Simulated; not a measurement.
# Tl2HgGeAu4, PBE: a self-consistent calculation at fixed positions

Program: an electronic-structure code (development build), plane waves with its own PAW datasets. The cell is a known structure type with other elements put in, at an estimated volume. It was generated, and needn't be a real material.

## Input

Lengths are in Å, energies in eV and positions fractional. Keys for the starting density, mixing and convergence are left out.

```yaml
crystal:
  lattice:
    - [-3.757957, 3.757957, 3.178464]
    - [3.757957, -3.757957, 3.178464]
    - [3.757957, 3.757957, -3.178464]
  atoms:
    - { symbol: Tl, position: [0.5, 0.0, 0.5] }
    - { symbol: Tl, position: [0.0, 0.5, 0.5] }
    - { symbol: Hg, position: [0.5, 0.5, 0.0] }
    - { symbol: Ge, position: [0.0, 0.0, 0.0] }
    - { symbol: Au, position: [0.40113, 0.40113, 0.35148] }
    - { symbol: Au, position: [0.59887, 0.95035, 0.0] }
    - { symbol: Au, position: [0.04965, 0.04965, 0.64852] }
    - { symbol: Au, position: [0.95035, 0.59887, 0.0] }
kpoints:
  mp_grid: { grid: [4, 4, 4], shift: [0.5, 0.5, 0.5] }
magnetization:
  spin_polarized: false
scf:
  occupations: { method: fermi_dirac }
  lower_state_search: "off"
hamiltonian:
  pseudopotentials: { kind: paw }
  xc: pbe
basis:
  ecutwfc: 420
```

## Result

- Free energy: -93591.6376 eV per cell, -11698.9547 eV per atom (its zero depends on the PAW datasets)
- Energy extrapolated to zero smearing: -93591.5920 eV per cell
- Valence electrons: 136
- k-points at the start of the run: 11
- Spin: not polarised

Electrons near each atom are the smooth valence density's integral over a sphere (radii in Å: Tl 1.40, Hg 1.40, Ge 1.40, Au 1.40). The spheres may overlap, only waves up to 11 Å⁻¹ are summed, and the values aren't ionic charges.

| Atom | Electrons |
|---|---|
| Tl 1 | 11.26 |
| Tl 2 | 11.26 |
| Hg 3 | 18.90 |
| Ge 4 | 13.46 |
| Au 5 | 17.91 |
| Au 6 | 17.91 |
| Au 7 | 17.91 |
| Au 8 | 17.91 |

Long-wave Fourier components of the smooth valence density, as its integral over the cell times exp(-iG·r), in electrons:

| h k l | d, Å | Re | Im |
|---|---|---|---|
| 0 0 1 | 5.315 | 21.5 | 0.00 |
| 1 -1 0 | 5.315 | 21.5 | 0.00 |
| 1 0 0 | 4.854 | -0.30 | 0.00 |
| 0 1 0 | 4.854 | -0.30 | 0.00 |
| 0 1 -1 | 4.854 | -0.30 | 0.00 |
| 1 0 -1 | 4.854 | -0.30 | 0.00 |
| 1 -1 1 | 3.758 | 9.48 | 0.00 |
| 1 -1 -1 | 3.758 | 9.48 | 0.00 |
| 1 1 -1 | 3.179 | -9.10 | 0.00 |
| 1 0 1 | 2.971 | -4.75 | 33.0 |
| 0 1 1 | 2.971 | -4.75 | 33.0 |
| 0 1 -2 | 2.971 | -4.75 | 33.0 |
| 1 0 -2 | 2.971 | -4.75 | 33.0 |
| 1 -2 0 | 2.971 | -4.75 | 33.0 |

This state isn't known to be the ground state.
